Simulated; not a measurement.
# Yb2Se6La2, PBE: a self-consistent calculation at fixed positions

Program: an electronic-structure code (development build), plane waves with its own PAW datasets. The cell is a known structure type with other elements put in, then strained and with its atoms displaced. It was generated, and needn't be a real material.

## Input

Lengths are in Å, energies in eV and positions fractional. Keys for the starting density, mixing and convergence are left out.

```yaml
crystal:
  lattice:
    - [4.116942, -0.025608, -0.019336]
    - [2.099691, -6.609038, 0.092909]
    - [0.046884, 0.154516, -9.945319]
  atoms:
    - { symbol: Yb, position: [0.980807, 0.012112, 0.011745] }
    - { symbol: Yb, position: [0.012867, 0.987465, 0.511583] }
    - { symbol: Se, position: [0.320192, 0.284293, 0.945855] }
    - { symbol: Se, position: [0.693634, 0.727148, 0.44491] }
    - { symbol: Se, position: [0.649489, 0.687357, 0.045193] }
    - { symbol: Se, position: [0.382906, 0.272445, 0.560162] }
    - { symbol: Se, position: [0.068838, 0.807655, 0.742284] }
    - { symbol: Se, position: [0.913228, 0.150759, 0.257485] }
    - { symbol: La, position: [0.709612, 0.520053, 0.732399] }
    - { symbol: La, position: [0.209469, 0.481851, 0.281581] }
kpoints:
  mp_grid: { grid: [5, 3, 2], shift: [0.5, 0.5, 0.5] }
magnetization:
  spin_polarized: false
scf:
  occupations: { method: fermi_dirac }
  lower_state_search: "off"
hamiltonian:
  pseudopotentials: { kind: paw }
  xc: pbe
basis:
  ecutwfc: 420
```

## Result

- Free energy: -72921.4556 eV per cell, -7292.1456 eV per atom (its zero depends on the PAW datasets)
- Energy extrapolated to zero smearing: -72921.2460 eV per cell
- Valence electrons: 166
- k-points at the start of the run: 15
- Spin: not polarised

Electrons near each atom are the smooth valence density's integral over a sphere (radii in Å: Yb 1.40, Se 1.40, La 1.40). The spheres may overlap, only waves up to 11 Å⁻¹ are summed, and the values aren't ionic charges.

| Atom | Electrons |
|---|---|
| Yb 1 | 22.03 |
| Yb 2 | 22.15 |
| Se 3 | 14.99 |
| Se 4 | 15.22 |
| Se 5 | 14.93 |
| Se 6 | 15.13 |
| Se 7 | 15.25 |
| Se 8 | 15.21 |
| La 9 | 8.20 |
| La 10 | 8.16 |

Long-wave Fourier components of the smooth valence density, as its integral over the cell times exp(-iG·r), in electrons:

| h k l | d, Å | Re | Im |
|---|---|---|---|
| 0 0 1 | 9.941 | -3.97 | 1.40 |
| 0 1 0 | 6.593 | 27.2 | 1.17 |
| 0 1 -1 | 5.575 | 6.09 | -0.95 |
| 0 1 1 | 5.418 | -11.2 | -6.80 |
| 0 0 2 | 4.971 | 42.0 | -4.20 |
| 0 1 -2 | 4.030 | 27.5 | 4.38 |
| 1 1 0 | 3.944 | 21.8 | 5.74 |
| 1 0 0 | 3.915 | 32.8 | 4.15 |
| 0 1 2 | 3.911 | 27.0 | -6.02 |
| 1 0 1 | 3.666 | 14.4 | -3.80 |
| 1 1 -1 | 3.666 | 15.1 | -6.44 |
| 1 1 1 | 3.666 | -13.8 | -7.04 |
| 1 0 -1 | 3.620 | -15.8 | 3.52 |
| 0 0 3 | 3.314 | 10.3 | 1.04 |

This state isn't known to be the ground state.
